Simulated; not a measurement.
# Hg2P2S6, r2SCAN: a self-consistent calculation at fixed positions

Program: an electronic-structure code (development build), plane waves with its own PAW datasets. The cell is a known structure type with other elements put in, at an estimated volume, with no exact symmetry. It was generated, and needn't be a real material.

## Input

Lengths are in Å, energies in eV and positions fractional. Keys for the starting density, mixing and convergence are left out.

```yaml
crystal:
  lattice:
    - [3.15344811, 5.39893586, -0.0006518]
    - [-3.10782409, 5.37259562, -0.02302051]
    - [-3.09968367, 1.76781602, 6.61409778]
  atoms:
    - { symbol: Hg, position: [0.31968, 0.343029, 0.988754] }
    - { symbol: Hg, position: [0.668867, 0.656357, 0.007489] }
    - { symbol: P, position: [0.062185, 0.888058, 0.165578] }
    - { symbol: P, position: [0.935008, 0.120012, 0.821231] }
    - { symbol: S, position: [0.755101, 0.138062, 0.259412] }
    - { symbol: S, position: [0.088932, 0.507604, 0.260405] }
    - { symbol: S, position: [0.401082, 0.837008, 0.255776] }
    - { symbol: S, position: [0.234397, 0.863764, 0.746973] }
    - { symbol: S, position: [0.903062, 0.49291, 0.740368] }
    - { symbol: S, position: [0.607188, 0.160084, 0.740639] }
kpoints:
  mp_grid: { grid: [4, 4, 3], shift: [0.0, 0.0, 0.5] }
magnetization:
  spin_polarized: false
scf:
  occupations: { method: fermi_dirac }
  lower_state_search: "off"
hamiltonian:
  pseudopotentials: { kind: paw }
  xc: r2scan
basis:
  ecutwfc: 500
```

## Result

- Free energy: -34611.2091 eV per cell, -3461.1209 eV per atom (its zero depends on the PAW datasets)
- Energy extrapolated to zero smearing: -34611.2089 eV per cell
- Valence electrons: 86
- k-points at the start of the run: 26
- Spin: not polarised

Electrons near each atom are the smooth valence density's integral over a sphere (radii in Å: Hg 1.40, P 1.39, S 1.32). The spheres may overlap, only waves up to 11 Å⁻¹ are summed, and the values aren't ionic charges.

| Atom | Electrons |
|---|---|
| Hg 1 | 18.49 |
| Hg 2 | 18.50 |
| P 3 | 5.22 |
| P 4 | 5.50 |
| S 5 | 5.31 |
| S 6 | 5.36 |
| S 7 | 5.40 |
| S 8 | 5.43 |
| S 9 | 5.42 |
| S 10 | 5.45 |

Long-wave Fourier components of the smooth valence density, as the integral over the cell of the density times exp(-iG·r), in electrons:

| h k l | d, Å | Re | Im |
|---|---|---|---|
| 0 0 1 | 6.629 | 37.8 | 0.56 |
| 1 0 0 | 5.246 | -8.12 | -0.09 |
| 1 1 0 | 5.204 | -9.19 | -0.70 |
| 0 1 1 | 5.194 | -9.19 | 0.21 |
| 1 0 -1 | 4.760 | -10.4 | -1.10 |
| 0 1 0 | 4.757 | -11.7 | -0.14 |
| 1 1 1 | 4.727 | -11.1 | -0.54 |
| 1 0 1 | 3.675 | -12.3 | -0.46 |
| 1 1 -1 | 3.661 | -13.0 | -0.89 |
| 0 1 2 | 3.640 | -13.7 | -0.25 |
| 0 0 2 | 3.314 | 6.71 | 0.58 |
| 0 1 -1 | 3.214 | -17.4 | 0.25 |
| 1 0 -2 | 3.203 | -16.2 | -0.52 |
| 1 1 2 | 3.193 | -17.0 | -0.85 |

This state isn't known to be the ground state.
